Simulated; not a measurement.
# SnF2Cu2H4, HSE06: a self-consistent calculation at fixed positions

Program: an electronic-structure code (development build), plane waves with its own PAW datasets. The cell is a known structure type with other elements put in, at an estimated volume. It was generated, and needn't be a real material.

## Input

Lengths are in Å, energies in eV and positions fractional. Keys for the starting density, mixing and convergence are left out.

```yaml
crystal:
  lattice:
    - [0.0, 3.381714, 0.0]
    - [5.565402, -1.690857, 0.0]
    - [1.421042, 0.0, -5.051137]
  atoms:
    - { symbol: Sn, position: [0.0, 0.0, 0.0] }
    - { symbol: F, position: [0.8812, 0.7624, 0.7537] }
    - { symbol: F, position: [0.1188, 0.2376, 0.2463] }
    - { symbol: Cu, position: [0.6067, 0.2134, 0.7706] }
    - { symbol: Cu, position: [0.3933, 0.7866, 0.2294] }
    - { symbol: H, position: [0.61, 0.22, 0.566] }
    - { symbol: H, position: [0.39, 0.78, 0.434] }
    - { symbol: H, position: [0.701, 0.402, 0.7762] }
    - { symbol: H, position: [0.299, 0.598, 0.2238] }
kpoints:
  mp_grid: { grid: [4, 2, 3], shift: [0, 0, 0] }
magnetization:
  spin_polarized: false
scf:
  occupations: { method: gaussian, width: 0.0716 }
hamiltonian:
  pseudopotentials: { kind: paw }
  xc: hse06
basis:
  ecutwfc: 420
```

## Result

The hybrid ran on the mesh above. Its free energy and density were then corrected to a 6×4×4 mesh, by adding the change that a PBE run showed between the two meshes.

- Free energy: -20934.7052 eV per cell, -2326.0784 eV per atom (its zero depends on the PAW datasets)
- Valence electrons: 70
- k-points at the start of the run: 14
- Spin: not polarised

Electrons near each atom are the smooth valence density's integral over a sphere (radii in Å: Sn 1.40, F 0.96, Cu 1.40, H 0.66). The spheres may overlap, only waves up to 11 Å⁻¹ are summed, and the values aren't ionic charges.

| Atom | Electrons |
|---|---|
| Sn 1 | 13.04 |
| F 2 | 6.69 |
| F 3 | 6.69 |
| Cu 4 | 19.99 |
| Cu 5 | 19.99 |
| H 6 | 1.31 |
| H 7 | 1.31 |
| H 8 | 1.33 |
| H 9 | 1.33 |

Long-wave Fourier components of the smooth valence density, as its integral over the cell times exp(-iG·r), in electrons:

| h k l | d, Å | Re | Im |
|---|---|---|---|
| 0 1 0 | 5.357 | 19.0 | 0.00 |
| 0 0 1 | 5.051 | 14.4 | 0.00 |
| 0 1 1 | 4.303 | 31.6 | 0.00 |
| 0 1 -1 | 3.261 | -9.65 | 0.00 |
| 1 0 0 | 3.225 | -7.93 | 0.00 |
| 1 -1 0 | 3.225 | -7.93 | 0.00 |
| 1 0 1 | 2.825 | -20.3 | 0.00 |
| 1 -1 -1 | 2.825 | -20.3 | 0.00 |
| 0 2 1 | 2.687 | 14.7 | 0.00 |
| 0 2 0 | 2.679 | -28.3 | 0.00 |
| 1 0 -1 | 2.623 | 30.3 | 0.00 |
| 1 -1 1 | 2.623 | 30.3 | 0.00 |
| 0 1 2 | 2.568 | 7.03 | 0.00 |
| 0 0 2 | 2.526 | -28.9 | 0.00 |

This state isn't known to be the ground state.
